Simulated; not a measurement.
# Cd5Mo4, PBE: a self-consistent calculation at fixed positions

Program: an electronic-structure code (development build), plane waves with its own PAW datasets. The cell is a known structure type with other elements put in, then strained and with its atoms displaced. It was generated, and needn't be a real material.

## Input

Lengths are in Å, energies in eV and positions fractional. Keys for the starting density, mixing and convergence are left out.

```yaml
crystal:
  lattice:
    - [-0.013687, 0.016016, 3.67425]
    - [5.120854, -4.808371, 1.796081]
    - [5.202619, 4.876449, -1.833906]
  atoms:
    - { symbol: Cd, position: [0.274948, 0.99004, 0.667567] }
    - { symbol: Cd, position: [0.291313, 0.37199, 0.019722] }
    - { symbol: Cd, position: [0.648374, 0.045726, 0.321615] }
    - { symbol: Cd, position: [0.63106, 0.645843, 0.986632] }
    - { symbol: Mo, position: [0.039879, 0.3396, 0.353414] }
    - { symbol: Mo, position: [0.390475, 0.650061, 0.365144] }
    - { symbol: Mo, position: [0.011314, 0.624507, 0.659922] }
    - { symbol: Mo, position: [0.700357, 0.354446, 0.685064] }
    - { symbol: Cd, position: [0.9751, 0.007337, 0.997626] }
kpoints:
  mp_grid: { grid: [5, 3, 3], shift: [0.5, 0.0, 0.5] }
magnetization:
  spin_polarized: false
scf:
  occupations: { method: fermi_dirac }
  lower_state_search: "off"
hamiltonian:
  pseudopotentials: { kind: paw }
  xc: pbe
basis:
  ecutwfc: 420
```

## Result

- Free energy: -61091.7760 eV per cell, -6787.9751 eV per atom (its zero depends on the PAW datasets)
- Energy extrapolated to zero smearing: -61091.6689 eV per cell
- Valence electrons: 156
- k-points at the start of the run: 23
- Spin: not polarised

Electrons near each atom are the smooth valence density's integral over a sphere (radii in Å: Cd 1.40, Mo 1.40). The spheres may overlap, only waves up to 11 Å⁻¹ are summed, and the values aren't ionic charges.

| Atom | Electrons |
|---|---|
| Cd 1 | 18.75 |
| Cd 2 | 18.94 |
| Cd 3 | 18.83 |
| Cd 4 | 18.87 |
| Mo 5 | 12.42 |
| Mo 6 | 12.37 |
| Mo 7 | 12.60 |
| Mo 8 | 12.51 |
| Cd 9 | 18.71 |

Long-wave Fourier components of the smooth valence density, as its integral over the cell times exp(-iG·r), in electrons:

| h k l | d, Å | Re | Im |
|---|---|---|---|
| 0 0 1 | 7.117 | 10.5 | 1.65 |
| 0 1 0 | 7.021 | 0.08 | -5.13 |
| 0 1 1 | 5.161 | -13.0 | -1.27 |
| 0 1 -1 | 4.850 | 1.36 | 3.44 |
| 0 0 2 | 3.559 | 13.8 | 0.97 |
| 0 2 0 | 3.510 | 28.9 | -7.80 |
| 1 0 -1 | 3.470 | -6.04 | -5.99 |
| 1 1 0 | 3.453 | 2.59 | -5.78 |
| 1 0 0 | 3.446 | -2.50 | -3.83 |
| 1 1 -1 | 3.426 | -13.0 | -2.08 |
| 0 1 2 | 3.257 | -11.6 | 5.53 |
| 0 2 1 | 3.229 | -3.48 | 7.91 |
| 0 1 -2 | 3.098 | -11.7 | 5.64 |
| 0 2 -1 | 3.074 | 7.84 | -0.76 |

This state isn't known to be the ground state.
